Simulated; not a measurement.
# Sb4Se10, r2SCAN: a self-consistent calculation at fixed positions

Program: an electronic-structure code (development build), plane waves with its own PAW datasets. The cell is a known structure type with other elements put in, at an estimated volume. It was generated, and needn't be a real material.

## Input

Lengths are in Å, energies in eV and positions fractional. Keys for the starting density, mixing and convergence are left out.

```yaml
crystal:
  lattice:
    - [5.560806, 0.0, 0.0]
    - [0.0, 5.560806, 0.0]
    - [0.0, 0.0, 10.861574]
  atoms:
    - { symbol: Sb, position: [0.25, 0.25, 0.3509] }
    - { symbol: Sb, position: [0.25, 0.25, 0.8509] }
    - { symbol: Sb, position: [0.75, 0.75, 0.6491] }
    - { symbol: Sb, position: [0.75, 0.75, 0.1491] }
    - { symbol: Se, position: [0.25, 0.50693, 0.10307] }
    - { symbol: Se, position: [0.99307, 0.25, 0.60307] }
    - { symbol: Se, position: [0.25, 0.99307, 0.10307] }
    - { symbol: Se, position: [0.50693, 0.25, 0.60307] }
    - { symbol: Se, position: [0.75, 0.49307, 0.89693] }
    - { symbol: Se, position: [0.49307, 0.75, 0.39693] }
    - { symbol: Se, position: [0.75, 0.00693, 0.89693] }
    - { symbol: Se, position: [0.00693, 0.75, 0.39693] }
    - { symbol: Se, position: [0.75, 0.25, 0.25] }
    - { symbol: Se, position: [0.25, 0.75, 0.75] }
kpoints:
  mp_grid: { grid: [3, 3, 2], shift: [0.5, 0.5, 0.5] }
magnetization:
  spin_polarized: false
scf:
  occupations: { method: fermi_dirac }
  lower_state_search: "off"
hamiltonian:
  pseudopotentials: { kind: paw }
  xc: r2scan
basis:
  ecutwfc: 500
```

## Result

- Free energy: -80775.6131 eV per cell, -5769.6866 eV per atom (its zero depends on the PAW datasets)
- Energy extrapolated to zero smearing: -80775.4375 eV per cell
- Valence electrons: 220
- k-points at the start of the run: 3
- Spin: not polarised

Electrons near each atom are the smooth valence density's integral over a sphere (radii in Å: Sb 1.40, Se 1.40). The spheres may overlap, only waves up to 11 Å⁻¹ are summed, and the values aren't ionic charges.

| Atom | Electrons |
|---|---|
| Sb 1 | 12.75 |
| Sb 2 | 12.75 |
| Sb 3 | 12.75 |
| Sb 4 | 12.75 |
| Se 5 | 14.85 |
| Se 6 | 14.85 |
| Se 7 | 14.85 |
| Se 8 | 14.85 |
| Se 9 | 14.85 |
| Se 10 | 14.85 |
| Se 11 | 14.85 |
| Se 12 | 14.85 |
| Se 13 | 14.86 |
| Se 14 | 14.86 |

Long-wave Fourier components of the smooth valence density, as its integral over the cell times exp(-iG·r), in electrons:

| h k l | d, Å | Re | Im |
|---|---|---|---|
| 0 0 2 | 5.431 | -12.2 | 0.00 |
| 0 1 1 | 4.950 | 6.88 | 0.00 |
| 0 1 -1 | 4.950 | -6.88 | 0.00 |
| 1 0 1 | 4.950 | -6.88 | 0.00 |
| 1 0 -1 | 4.950 | 6.88 | 0.00 |
| 1 1 0 | 3.932 | -12.5 | 0.00 |
| 1 -1 0 | 3.932 | 12.5 | 0.00 |
| 0 1 2 | 3.885 | -5.99 | 0.00 |
| 0 1 -2 | 3.885 | 5.99 | 0.00 |
| 1 0 2 | 3.885 | -5.99 | 0.00 |
| 1 0 -2 | 3.885 | 5.99 | 0.00 |
| 1 1 2 | 3.185 | -10.6 | 0.00 |
| 1 1 -2 | 3.185 | -10.6 | 0.00 |
| 1 -1 2 | 3.185 | 10.6 | 0.00 |

This state isn't known to be the ground state.
